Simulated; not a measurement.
# Fe2Cl4, BLYP with spin-orbit coupling: a self-consistent calculation at fixed positions

Program: an electronic-structure code (development build), plane waves with its own PAW datasets. The cell is a known structure type with other elements put in, at an estimated volume. It was generated, and needn't be a real material.

## Input

Lengths are in Å, energies in eV and positions fractional. Keys for the starting density, mixing and convergence are left out.

```yaml
crystal:
  lattice:
    - [6.534101, 0.0, 0.0]
    - [0.0, 5.878816, 0.0]
    - [0.0, 0.0, 3.434326]
  atoms:
    - { symbol: Fe, position: [0.0, 0.0, 0.0], spin: 4, spin_axis: [0.0, 0.0, 1.0] }
    - { symbol: Fe, position: [0.5, 0.5, 0.5], spin: -4, spin_axis: [0.0, 0.0, 1.0] }
    - { symbol: Cl, position: [0.359, 0.27, 0.0] }
    - { symbol: Cl, position: [0.641, 0.73, 0.0] }
    - { symbol: Cl, position: [0.859, 0.23, 0.5] }
    - { symbol: Cl, position: [0.141, 0.77, 0.5] }
kpoints:
  mp_grid: { grid: [3, 3, 5], shift: [0.5, 0.0, 0.5] }
magnetization:
  noncollinear: true
  spin_orbit: true
scf:
  occupations: { method: fermi_dirac }
hamiltonian:
  pseudopotentials: { kind: paw_fr }
  xc: blyp
basis:
  ecutwfc: 420
```

## Result

- Free energy: -13319.5174 eV per cell, -2219.9196 eV per atom (its zero depends on the PAW datasets)
- Energy extrapolated to zero smearing: -13319.4207 eV per cell
- Valence electrons: 60
- k-points at the start of the run: 12
- Spin: spinor wavefunctions
- Total spin moment of the cell: about (0.0, 0.0, 0.0) μB

Electrons near each atom are the smooth valence density's integral over a sphere (radii in Å: Fe 1.40, Cl 1.28). The spheres may overlap, only waves up to 11 Å⁻¹ are summed, and the values aren't ionic charges. The spin moments are the program's own, under a smooth weight round each atom that overlaps its neighbours', so an atom can show some of a neighbour's spin and they needn't add up to the total.

| Atom | Electrons | Spin moment (x, y, z), μB |
|---|---|---|
| Fe 1 | 15.18 | 0.00, 0.00, 3.24 |
| Fe 2 | 15.18 | 0.00, 0.00, -3.24 |
| Cl 3 | 6.26 | 0.00, 0.00, -0.12 |
| Cl 4 | 6.26 | 0.00, 0.00, -0.12 |
| Cl 5 | 6.26 | 0.00, 0.00, 0.12 |
| Cl 6 | 6.26 | 0.00, 0.00, 0.12 |

Long-wave Fourier components of the smooth valence density, as the integral over the cell of the density times exp(-iG·r), in electrons:

| h k l | d, Å | Re | Im |
|---|---|---|---|
| 1 1 0 | 4.370 | 28.0 | 0.00 |
| 1 -1 0 | 4.370 | 28.0 | 0.00 |
| 2 0 0 | 3.267 | 20.6 | 0.00 |
| 1 0 1 | 3.040 | 13.6 | 0.00 |
| 1 0 -1 | 3.040 | 13.6 | 0.00 |
| 0 1 1 | 2.965 | 20.6 | 0.00 |
| 0 1 -1 | 2.965 | 20.6 | 0.00 |
| 0 2 0 | 2.939 | 9.27 | 0.00 |
| 2 1 0 | 2.856 | 12.7 | 0.00 |
| 2 -1 0 | 2.856 | -12.7 | 0.00 |
| 1 1 1 | 2.700 | -9.12 | 0.00 |
| 1 1 -1 | 2.700 | -9.12 | 0.00 |
| 1 -1 1 | 2.700 | 9.12 | 0.00 |
| 1 -1 -1 | 2.700 | 9.12 | 0.00 |

This state isn't known to be the ground state.
